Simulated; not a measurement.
# YPd2Si2, r2SCAN: a self-consistent calculation at fixed positions

Program: an electronic-structure code (development build), plane waves with its own PAW datasets. The cell matches entry 1539347 of the Crystallography Open Database, at 1.006 times its volume per atom.

## Input

Lengths are in Å, energies in eV and positions fractional. Keys for the starting density, mixing and convergence are left out.

```yaml
crystal:
  lattice:
    - [0.0, 4.133313, 0.0]
    - [4.133313, 0.0, 0.0]
    - [2.066656, 2.066656, -4.930917]
  atoms:
    - { symbol: "Y", position: [0.0, 0.0, 0.0] }
    - { symbol: Pd, position: [0.75, 0.25, 0.5] }
    - { symbol: Pd, position: [0.25, 0.75, 0.5] }
    - { symbol: Si, position: [0.375, 0.375, 0.25] }
    - { symbol: Si, position: [0.625, 0.625, 0.75] }
kpoints:
  mp_grid: { grid: [5, 5, 4], shift: [0.5, 0.5, 0.0] }
magnetization:
  spin_polarized: false
scf:
  occupations: { method: fermi_dirac }
  lower_state_search: "off"
hamiltonian:
  pseudopotentials: { kind: paw }
  xc: r2scan
basis:
  ecutwfc: 500
```

## Result

- Free energy: -19114.2012 eV per cell, -3822.8402 eV per atom (its zero depends on the PAW datasets)
- Energy extrapolated to zero smearing: -19114.1568 eV per cell
- Valence electrons: 55
- k-points at the start of the run: 33
- Spin: not polarised

Electrons near each atom are the smooth valence density's integral over a sphere (radii in Å: Y 1.40, Pd 1.40, Si 1.40). The spheres may overlap, only waves up to 11 Å⁻¹ are summed, and the values aren't ionic charges.

| Atom | Electrons |
|---|---|
| Y 1 | 8.79 |
| Pd 2 | 17.70 |
| Pd 3 | 17.70 |
| Si 4 | 3.77 |
| Si 5 | 3.77 |

Long-wave Fourier components of the smooth valence density, as its integral over the cell times exp(-iG·r), in electrons:

| h k l | d, Å | Re | Im |
|---|---|---|---|
| 0 0 1 | 4.931 | -22.4 | 0.00 |
| 0 1 0 | 3.812 | 4.01 | 0.00 |
| 1 0 0 | 3.812 | 4.01 | 0.00 |
| 0 1 1 | 3.812 | 4.01 | 0.00 |
| 1 0 1 | 3.812 | 4.01 | 0.00 |
| 1 1 1 | 2.923 | -15.9 | 0.00 |
| 1 -1 0 | 2.923 | -15.9 | 0.00 |
| 0 1 -1 | 2.573 | 5.11 | 0.00 |
| 1 0 -1 | 2.573 | 5.11 | 0.00 |
| 0 1 2 | 2.573 | 5.12 | 0.00 |
| 1 0 2 | 2.573 | 5.12 | 0.00 |
| 1 1 0 | 2.514 | 23.9 | 0.00 |
| 1 1 2 | 2.514 | 23.9 | 0.00 |
| 1 -1 1 | 2.514 | 23.9 | 0.00 |

This state isn't known to be the ground state.
